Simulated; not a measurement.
# In, r2SCAN: a self-consistent calculation at fixed positions

Program: an electronic-structure code (development build), plane waves with its own PAW datasets. The system is an isolated atom, molecule or cluster in a periodic box.

## Input

Lengths are in Å, energies in eV and positions fractional. Keys for the starting density, mixing and convergence are left out.

```yaml
crystal:
  lattice:
    - [11.182926, 0.0, 0.0]
    - [0.0, 11.63653, 0.0]
    - [0.0, 0.0, 10.984128]
  atoms:
    - { symbol: In, position: [0.5, 0.5, 0.5], spin: 1.0 }
kpoints:
  mp_grid: { grid: [1, 1, 1], shift: [0.0, 0.0, 0.0] }
magnetization:
  spin_polarized: true
scf:
  occupations: { method: fermi_dirac, width: 0.03 }
hamiltonian:
  pseudopotentials: { kind: paw }
  xc: r2scan
basis:
  ecutwfc: 500
```

## Result

- Free energy: -5609.4189 eV per cell, -5609.4189 eV per atom (its zero depends on the PAW datasets)
- Energy extrapolated to zero smearing: -5609.4189 eV per cell
- Valence electrons: 13
- k-points at the start of the run: 1 (the crystal's symmetry wasn't imposed)
- Spin: collinear
- Total spin moment of the cell: about 1.0 μB

Electrons near each atom are the smooth valence density's integral over a sphere (radii in Å: In 1.40). The spheres may overlap, only waves up to 11 Å⁻¹ are summed, and the values aren't ionic charges. The spin moments are the program's own, from other spheres that don't overlap.

| Atom | Electrons | Spin moment, μB |
|---|---|---|
| In 1 | 11.23 | 1.00 |

Long-wave Fourier components of the smooth valence density, as its integral over the cell times exp(-iG·r), in electrons:

| h k l | d, Å | Re | Im |
|---|---|---|---|
| 0 1 0 | 11.636 | -12.4 | 0.00 |
| 1 0 0 | 11.183 | -12.3 | 0.00 |
| 0 0 1 | 10.984 | -12.3 | 0.00 |
| 1 1 0 | 8.063 | 11.6 | 0.00 |
| 1 -1 0 | 8.063 | 11.9 | 0.00 |
| 0 1 1 | 7.988 | 11.6 | 0.00 |
| 0 1 -1 | 7.988 | 11.9 | 0.00 |
| 1 0 1 | 7.836 | 11.6 | 0.00 |
| 1 0 -1 | 7.836 | 11.9 | 0.00 |
| 1 1 1 | 6.500 | -10.9 | 0.00 |
| 1 1 -1 | 6.500 | -11.3 | 0.00 |
| 1 -1 1 | 6.500 | -11.4 | 0.00 |
| 1 -1 -1 | 6.500 | -11.3 | 0.00 |
| 0 2 0 | 5.818 | 10.8 | 0.00 |

This state isn't known to be the ground state.
